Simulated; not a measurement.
# Au3Sb8, a composed functional: a self-consistent calculation at fixed positions

Program: an electronic-structure code (development build), plane waves with its own PAW datasets. The cell is a crystal's, with a point defect. It was generated, and needn't be a real material.

## Input

Lengths are in Å, energies in eV and positions fractional. Keys for the starting density, mixing and convergence are left out.

```yaml
crystal:
  lattice:
    - [6.568888, 0.023694, -0.116749]
    - [0.023694, 6.386173, 0.077794]
    - [-0.116749, 0.077794, 6.290744]
  atoms:
    - { symbol: Au, position: [0.980491, 0.997352, 0.022116] }
    - { symbol: Au, position: [0.515972, 0.519493, 0.022267] }
    - { symbol: Au, position: [0.97773, 0.50564, 0.508974] }
    - { symbol: Sb, position: [0.383652, 0.366827, 0.355995] }
    - { symbol: Sb, position: [0.059598, 0.659084, 0.862479] }
    - { symbol: Sb, position: [0.838158, 0.106688, 0.584362] }
    - { symbol: Sb, position: [0.620284, 0.85159, 0.145609] }
    - { symbol: Sb, position: [0.648696, 0.608862, 0.659564] }
    - { symbol: Sb, position: [0.832238, 0.375826, 0.073617] }
    - { symbol: Sb, position: [0.101901, 0.880552, 0.360609] }
    - { symbol: Sb, position: [0.37892, 0.121325, 0.845583] }
kpoints:
  mp_grid: { grid: [3, 3, 3], shift: [0.5, 0.0, 0.0] }
magnetization:
  spin_polarized: false
scf:
  occupations: { method: cold, width: 0.1363 }
  lower_state_search: "off"
hamiltonian:
  pseudopotentials: { kind: paw }
  xc:
    exchange: { pbe: { weight: 1.0, kappa: 1.04, mu: 0.1802 } }
    correlation: { pbe: { weight: 1.0, beta: 0.0743 } }
basis:
  ecutwfc: 420
```

## Result

- Free energy: -90848.2680 eV per cell, -8258.9335 eV per atom (its zero depends on the PAW datasets)
- Energy extrapolated to zero smearing: -90848.2685 eV per cell
- Valence electrons: 177
- k-points at the start of the run: 14
- Spin: not polarised

Electrons near each atom are the smooth valence density's integral over a sphere (radii in Å: Au 1.40, Sb 1.40). The spheres may overlap, only waves up to 11 Å⁻¹ are summed, and the values aren't ionic charges.

| Atom | Electrons |
|---|---|
| Au 1 | 18.31 |
| Au 2 | 18.55 |
| Au 3 | 18.15 |
| Sb 4 | 13.09 |
| Sb 5 | 13.37 |
| Sb 6 | 13.08 |
| Sb 7 | 13.27 |
| Sb 8 | 13.29 |
| Sb 9 | 13.48 |
| Sb 10 | 13.34 |
| Sb 11 | 12.95 |

Long-wave Fourier components of the smooth valence density, as its integral over the cell times exp(-iG·r), in electrons:

| h k l | d, Å | Re | Im |
|---|---|---|---|
| 1 0 0 | 6.565 | 16.3 | 17.8 |
| 0 1 0 | 6.385 | -14.9 | 5.54 |
| 0 0 1 | 6.286 | 17.2 | -1.92 |
| 1 0 -1 | 4.626 | -11.7 | 0.32 |
| 1 1 0 | 4.596 | 14.3 | 0.53 |
| 1 -1 0 | 4.559 | 18.9 | -14.6 |
| 0 1 1 | 4.536 | 9.08 | 0.36 |
| 1 0 1 | 4.460 | -18.0 | 6.62 |
| 0 1 -1 | 4.425 | 9.06 | 8.03 |
| 1 -1 -1 | 3.768 | 6.11 | 7.42 |
| 1 1 -1 | 3.724 | 12.4 | 3.42 |
| 1 1 1 | 3.696 | 16.7 | -18.8 |
| 1 -1 1 | 3.617 | 22.9 | -11.5 |
| 2 0 0 | 3.283 | 36.4 | 5.40 |

This state isn't known to be the ground state.
